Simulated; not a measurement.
# Ge4Ca2Al4, a composed functional: a self-consistent calculation at fixed positions

Program: an electronic-structure code (development build), plane waves with its own PAW datasets. The cell is a known structure type with other elements put in, at an estimated volume. It was generated, and needn't be a real material.

## Input

Lengths are in Å, energies in eV and positions fractional. Keys for the starting density, mixing and convergence are left out.

```yaml
crystal:
  lattice:
    - [4.169085, 0.0, 0.0]
    - [0.0, 4.169085, 0.0]
    - [0.0, 0.0, 10.287892]
  atoms:
    - { symbol: Ge, position: [0.25, 0.25, 0.368] }
    - { symbol: Ge, position: [0.75, 0.75, 0.632] }
    - { symbol: Ca, position: [0.25, 0.25, 0.749] }
    - { symbol: Ca, position: [0.75, 0.75, 0.251] }
    - { symbol: Al, position: [0.25, 0.25, 0.108] }
    - { symbol: Al, position: [0.75, 0.75, 0.892] }
    - { symbol: Ge, position: [0.75, 0.25, 0.0] }
    - { symbol: Ge, position: [0.25, 0.75, 0.0] }
    - { symbol: Al, position: [0.75, 0.25, 0.5] }
    - { symbol: Al, position: [0.25, 0.75, 0.5] }
kpoints:
  mp_grid: { grid: [4, 4, 2], shift: [0.5, 0.5, 0.5] }
magnetization:
  spin_polarized: false
scf:
  occupations: { method: fermi_dirac }
  lower_state_search: "off"
hamiltonian:
  pseudopotentials: { kind: paw }
  xc: { exchange: r2scan, correlation: pbe }
basis:
  ecutwfc: 500
```

## Result

- Free energy: -23014.8557 eV per cell, -2301.4856 eV per atom (its zero depends on the PAW datasets)
- Energy extrapolated to zero smearing: -23014.7803 eV per cell
- Valence electrons: 88
- k-points at the start of the run: 3
- Spin: not polarised

Electrons near each atom are the smooth valence density's integral over a sphere (radii in Å: Ge 1.40, Ca 1.40, Al 1.40). The spheres may overlap, only waves up to 11 Å⁻¹ are summed, and the values aren't ionic charges.

| Atom | Electrons |
|---|---|
| Ge 1 | 13.37 |
| Ge 2 | 13.37 |
| Ca 3 | 8.45 |
| Ca 4 | 8.45 |
| Al 5 | 2.64 |
| Al 6 | 2.64 |
| Ge 7 | 13.50 |
| Ge 8 | 13.50 |
| Al 9 | 2.43 |
| Al 10 | 2.43 |

Long-wave Fourier components of the smooth valence density, as its integral over the cell times exp(-iG·r), in electrons:

| h k l | d, Å | Re | Im |
|---|---|---|---|
| 0 0 1 | 10.288 | 7.46 | 0.00 |
| 0 0 2 | 5.144 | 10.8 | 0.00 |
| 0 1 1 | 3.864 | -4.30 | 0.00 |
| 0 1 -1 | 3.864 | 4.30 | 0.00 |
| 1 0 1 | 3.864 | -4.30 | 0.00 |
| 1 0 -1 | 3.864 | 4.30 | 0.00 |
| 0 0 3 | 3.429 | 35.5 | 0.00 |
| 0 1 2 | 3.239 | 18.7 | 0.00 |
| 0 1 -2 | 3.239 | -18.7 | 0.00 |
| 1 0 2 | 3.239 | 18.7 | 0.00 |
| 1 0 -2 | 3.239 | -18.7 | 0.00 |
| 1 1 0 | 2.948 | -11.0 | 0.00 |
| 1 -1 0 | 2.948 | 11.0 | 0.00 |
| 1 1 1 | 2.834 | 30.3 | 0.00 |

This state isn't known to be the ground state.
